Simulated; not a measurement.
# HoSe, a composed functional: a self-consistent calculation at fixed positions

Program: an electronic-structure code (development build), plane waves with its own PAW datasets. The cell is a known structure type with other elements put in, at an estimated volume. It was generated, and needn't be a real material.

## Input

Lengths are in Å, energies in eV and positions fractional. Keys for the starting density, mixing and convergence are left out.

```yaml
crystal:
  lattice:
    - [0.0, 2.726026, 2.726026]
    - [2.726026, 0.0, 2.726026]
    - [2.726026, 2.726026, 0.0]
  atoms:
    - { symbol: Ho, position: [0.0, 0.0, 0.0], spin: 2.8 }
    - { symbol: Se, position: [0.5, 0.5, 0.5], spin: 0.0 }
  symmetry: { detect: false, time_reversal: true }
kpoints:
  mp_grid: { grid: [3, 3, 3], shift: [0, 0, 0] }
magnetization:
  spin_polarized: true
scf:
  occupations: { method: fermi_dirac }
hamiltonian:
  pseudopotentials: { kind: paw }
  xc: { exchange: pbe, correlation: pbe, exx: { coeff: 0.22 } }
basis:
  ecutwfc: 420
```

## Result

The hybrid ran on the mesh above. Its free energy and density were then corrected to a 6×6×6 mesh, by adding the change that a PBE run showed between the two meshes.

- Free energy: -16791.6731 eV per cell, -8395.8366 eV per atom (its zero depends on the PAW datasets)
- Valence electrons: 37
- k-points at the start of the run: 14
- Spin: collinear
- Total spin moment of the cell: about 3.6 μB

Electrons near each atom are the smooth valence density's integral over a sphere (radii in Å: Ho 1.40, Se 1.40). The spheres may overlap, only waves up to 11 Å⁻¹ are summed, and the values aren't ionic charges. The spin moments are the program's own, from other spheres that don't overlap.

| Atom | Electrons | Spin moment, μB |
|---|---|---|
| Ho 1 | 19.02 | 3.85 |
| Se 2 | 15.48 | -0.03 |

Long-wave Fourier components of the smooth valence density, as its integral over the cell times exp(-iG·r), in electrons:

| h k l | d, Å | Re | Im |
|---|---|---|---|
| 0 1 0 | 3.148 | 2.61 | 0.00 |
| 1 0 0 | 3.148 | 2.60 | 0.00 |
| 1 1 1 | 3.148 | 2.63 | 0.00 |
| 0 0 1 | 3.148 | 2.60 | 0.00 |
| 0 1 1 | 2.726 | 22.7 | 0.00 |
| 1 0 1 | 2.726 | 22.7 | 0.00 |
| 1 1 0 | 2.726 | 22.7 | 0.00 |
| 1 -1 0 | 1.928 | 16.3 | 0.00 |
| 0 1 -1 | 1.928 | 16.3 | 0.00 |
| 1 0 -1 | 1.928 | 16.3 | 0.00 |
| 1 1 2 | 1.928 | 16.3 | 0.00 |
| 1 2 1 | 1.928 | 16.3 | 0.00 |
| 2 1 1 | 1.928 | 16.3 | 0.00 |
| 0 2 1 | 1.644 | 0.78 | 0.00 |

This state isn't known to be the ground state. An open f shell has many self-consistent states, and a run often ends in a higher one.
